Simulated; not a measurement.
# Y2Cr2O8, a composed functional: a self-consistent calculation at fixed positions

Program: an electronic-structure code (development build), plane waves with its own PAW datasets. The cell is a slab in vacuum. It was generated, and needn't be a real material.

## Input

Lengths are in Å, energies in eV and positions fractional. Keys for the starting density, mixing and convergence are left out.

```yaml
crystal:
  lattice:
    - [5.91277, 0.0, 0.0]
    - [-1.67663, -5.678021, 0.0]
    - [0.0, 0.0, 20.55597869]
  atoms:
    - { symbol: "Y", position: [0.381703, 0.625537, 0.586495] }
    - { symbol: "Y", position: [0.555064, 0.446205, 0.413505] }
    - { symbol: Cr, position: [0.160323, 0.832161, 0.47189892], spin: -1.0 }
    - { symbol: Cr, position: [0.774567, 0.229539, 0.52826364], spin: -1.0 }
    - { symbol: O, position: [0.274007, 0.087601, 0.43242204] }
    - { symbol: O, position: [0.80381, 0.204348, 0.44898188] }
    - { symbol: O, position: [0.906721, 0.730791, 0.43280555] }
    - { symbol: O, position: [0.596019, 0.402089, 0.53066891] }
    - { symbol: O, position: [0.664003, 0.972701, 0.56874683] }
    - { symbol: O, position: [0.336751, 0.664576, 0.4691897] }
    - { symbol: O, position: [0.031132, 0.340936, 0.56672164] }
    - { symbol: O, position: [0.129697, 0.863189, 0.55088589] }
kpoints:
  mp_grid: { grid: [3, 3, 1], shift: [0.0, 0.0, 0.0] }
magnetization:
  spin_polarized: true
scf:
  occupations: { method: fermi_dirac }
hamiltonian:
  pseudopotentials: { kind: paw }
  xc:
    exchange: { pbe: { weight: 1.0, kappa: 0.913, mu: 0.1353 } }
    correlation: pbe
efield:
  axis: 3
  dipole_correction: true
basis:
  ecutwfc: 420
```

## Result

- Free energy: -18782.7798 eV per cell, -1565.2317 eV per atom (its zero depends on the PAW datasets)
- Valence electrons: 98
- Spin: collinear
- Total spin moment of the cell: about -1.9 μB

Electrons near each atom are the smooth valence density's integral over a sphere (radii in Å: Y 1.40, Cr 1.40, O 0.95). The spheres may overlap, only waves up to 11 Å⁻¹ are summed, and the values aren't ionic charges. The spin moments are the program's own, from other spheres that don't overlap.

| Atom | Electrons | Spin moment, μB |
|---|---|---|
| Y 1 | 8.78 | -0.04 |
| Y 2 | 8.76 | -0.05 |
| Cr 3 | 16.76 | -0.47 |
| Cr 4 | 16.51 | -0.56 |
| O 5 | 5.67 | 0.01 |
| O 6 | 5.66 | 0.01 |
| O 7 | 5.70 | 0.00 |
| O 8 | 5.73 | 0.01 |
| O 9 | 5.67 | 0.01 |
| O 10 | 5.77 | 0.00 |
| O 11 | 5.69 | 0.00 |
| O 12 | 5.66 | 0.01 |

Long-wave Fourier components of the smooth valence density, as its integral over the cell times exp(-iG·r), in electrons:

| h k l | d, Å | Re | Im |
|---|---|---|---|
| 0 0 1 | 20.556 | -90.6 | 0.03 |
| 0 0 2 | 10.278 | 70.7 | -0.05 |
| 0 0 3 | 6.852 | -44.0 | 0.06 |
| 0 1 0 | 5.678 | -1.44 | 0.90 |
| 1 0 0 | 5.671 | -0.68 | -0.13 |
| 0 1 1 | 5.473 | 1.10 | -0.67 |
| 0 1 -1 | 5.473 | -0.34 | -0.54 |
| 1 0 1 | 5.466 | -1.27 | -0.26 |
| 1 0 -1 | 5.466 | 0.39 | 0.11 |
| 0 0 4 | 5.139 | 17.1 | -0.04 |
| 0 1 2 | 4.970 | -0.17 | 0.23 |
| 0 1 -2 | 4.970 | 4.57 | -0.50 |
| 1 0 2 | 4.965 | 5.69 | 1.09 |
| 1 0 -2 | 4.965 | 0.65 | 0.02 |

This state isn't known to be the ground state.
